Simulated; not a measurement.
# SnLuPd2, PBE with spin-orbit coupling: a self-consistent calculation at fixed positions

Program: an electronic-structure code (development build), plane waves with its own PAW datasets. The cell is strained, with displaced atoms. It was generated, and needn't be a real material.

## Input

Lengths are in Å, energies in eV and positions fractional. Keys for the starting density, mixing and convergence are left out.

```yaml
crystal:
  lattice:
    - [0.001399, 3.301064, 3.302989]
    - [3.300935, 0.001455, 3.302933]
    - [3.300741, 3.300814, 0.00165]
  atoms:
    - { symbol: Sn, position: [0.519904, 0.511139, 0.458316] }
    - { symbol: Lu, position: [0.012696, 0.976773, 0.000644] }
    - { symbol: Pd, position: [0.233515, 0.240507, 0.246997] }
    - { symbol: Pd, position: [0.753756, 0.77215, 0.741586] }
kpoints:
  mp_grid: { grid: [5, 5, 5], shift: [0.0, 0.0, 0.0] }
magnetization:
  noncollinear: true
  spin_orbit: true
scf:
  occupations: { method: cold, width: 0.0301 }
hamiltonian:
  pseudopotentials: { kind: paw_fr }
  xc: pbe
basis:
  ecutwfc: 420
```

## Result

- Free energy: -34728.9017 eV per cell, -8682.2254 eV per atom (its zero depends on the PAW datasets)
- Energy extrapolated to zero smearing: -34728.9017 eV per cell
- Valence electrons: 75
- k-points at the start of the run: 63
- Spin: spinor wavefunctions, with every site's spin moment under 0.01 μB

Electrons near each atom are the smooth valence density's integral over a sphere (radii in Å: Sn 1.40, Lu 1.40, Pd 1.40). The spheres may overlap, only waves up to 11 Å⁻¹ are summed, and the values aren't ionic charges.

| Atom | Electrons |
|---|---|
| Sn 1 | 12.40 |
| Lu 2 | 23.05 |
| Pd 3 | 17.42 |
| Pd 4 | 17.42 |

Long-wave Fourier components of the smooth valence density, as its integral over the cell times exp(-iG·r), in electrons:

| h k l | d, Å | Re | Im |
|---|---|---|---|
| 1 1 1 | 3.813 | 5.64 | 0.41 |
| 1 0 0 | 3.811 | 11.4 | -0.27 |
| 0 1 0 | 3.811 | 12.2 | 3.41 |
| 0 0 1 | 3.811 | 9.50 | -2.62 |
| 1 1 0 | 3.302 | 2.00 | -0.52 |
| 1 0 1 | 3.300 | 1.83 | -2.22 |
| 0 1 1 | 3.300 | 1.62 | 4.37 |
| 2 1 1 | 2.335 | 38.5 | 0.74 |
| 1 2 1 | 2.335 | 38.1 | 2.89 |
| 1 1 2 | 2.334 | 38.3 | 4.16 |
| 1 0 -1 | 2.334 | 38.3 | -3.37 |
| 0 1 -1 | 2.334 | 38.2 | -1.26 |
| 1 -1 0 | 2.333 | 38.5 | -2.12 |
| 2 2 1 | 1.992 | 11.7 | 2.42 |

This state isn't known to be the ground state.
